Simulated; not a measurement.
# Lu2SbMnF6, r2SCAN: a self-consistent calculation at fixed positions

Program: an electronic-structure code (development build), plane waves with its own PAW datasets. The cell is a known structure type with other elements put in, at an estimated volume. It was generated, and needn't be a real material.

## Input

Lengths are in Å, energies in eV and positions fractional. Keys for the starting density, mixing and convergence are left out.

```yaml
crystal:
  lattice:
    - [0.0, 5.478516, 0.0]
    - [5.478516, 0.0, 0.0]
    - [2.739258, 2.739258, -3.984961]
  atoms:
    - { symbol: Lu, position: [0.258, 0.758, 0.484] }
    - { symbol: Lu, position: [0.758, 0.258, 0.484] }
    - { symbol: Sb, position: [0.001, 0.001, 0.998] }
    - { symbol: Mn, position: [0.496, 0.496, 0.008] }
    - { symbol: F, position: [0.767, 0.767, 0.466] }
    - { symbol: F, position: [0.232, 0.232, 0.536] }
    - { symbol: F, position: [0.263, 0.263, 0.956] }
    - { symbol: F, position: [0.263, 0.781, 0.956] }
    - { symbol: F, position: [0.781, 0.781, 0.956] }
    - { symbol: F, position: [0.781, 0.263, 0.956] }
kpoints:
  mp_grid: { grid: [4, 4, 5], shift: [0.5, 0.5, 0.5] }
magnetization:
  spin_polarized: false
scf:
  occupations: { method: fermi_dirac }
  lower_state_search: "off"
hamiltonian:
  pseudopotentials: { kind: paw }
  xc: r2scan
basis:
  ecutwfc: 500
```

## Result

- Free energy: -44736.6891 eV per cell, -4473.6689 eV per atom (its zero depends on the PAW datasets)
- Energy extrapolated to zero smearing: -44736.5938 eV per cell
- Valence electrons: 122
- k-points at the start of the run: 26
- Spin: not polarised

Electrons near each atom are the smooth valence density's integral over a sphere (radii in Å: Lu 1.40, Sb 1.40, Mn 1.40, F 0.96). The spheres may overlap, only waves up to 11 Å⁻¹ are summed, and the values aren't ionic charges.

| Atom | Electrons |
|---|---|
| Lu 1 | 22.89 |
| Lu 2 | 22.89 |
| Sb 3 | 15.00 |
| Mn 4 | 14.93 |
| F 5 | 6.87 |
| F 6 | 6.89 |
| F 7 | 6.88 |
| F 8 | 6.88 |
| F 9 | 6.88 |
| F 10 | 6.88 |

Long-wave Fourier components of the smooth valence density, as its integral over the cell times exp(-iG·r), in electrons:

| h k l | d, Å | Re | Im |
|---|---|---|---|
| 0 1 0 | 4.515 | 1.46 | -0.60 |
| 0 1 1 | 4.515 | 1.46 | 0.60 |
| 1 0 0 | 4.515 | 1.46 | -0.60 |
| 1 0 1 | 4.515 | 1.46 | 0.60 |
| 0 0 1 | 3.985 | -5.18 | 1.98 |
| 1 1 1 | 3.874 | -4.55 | 0.00 |
| 1 -1 0 | 3.874 | -4.55 | 0.00 |
| 1 1 0 | 2.778 | 40.9 | -2.91 |
| 1 1 2 | 2.778 | 40.9 | 2.91 |
| 1 -1 1 | 2.778 | 40.9 | 2.91 |
| 1 -1 -1 | 2.778 | 40.9 | -2.91 |
| 0 2 1 | 2.739 | 40.4 | 0.00 |
| 2 0 1 | 2.739 | 40.4 | 0.00 |
| 0 1 2 | 2.390 | -3.81 | 1.25 |

This state isn't known to be the ground state.
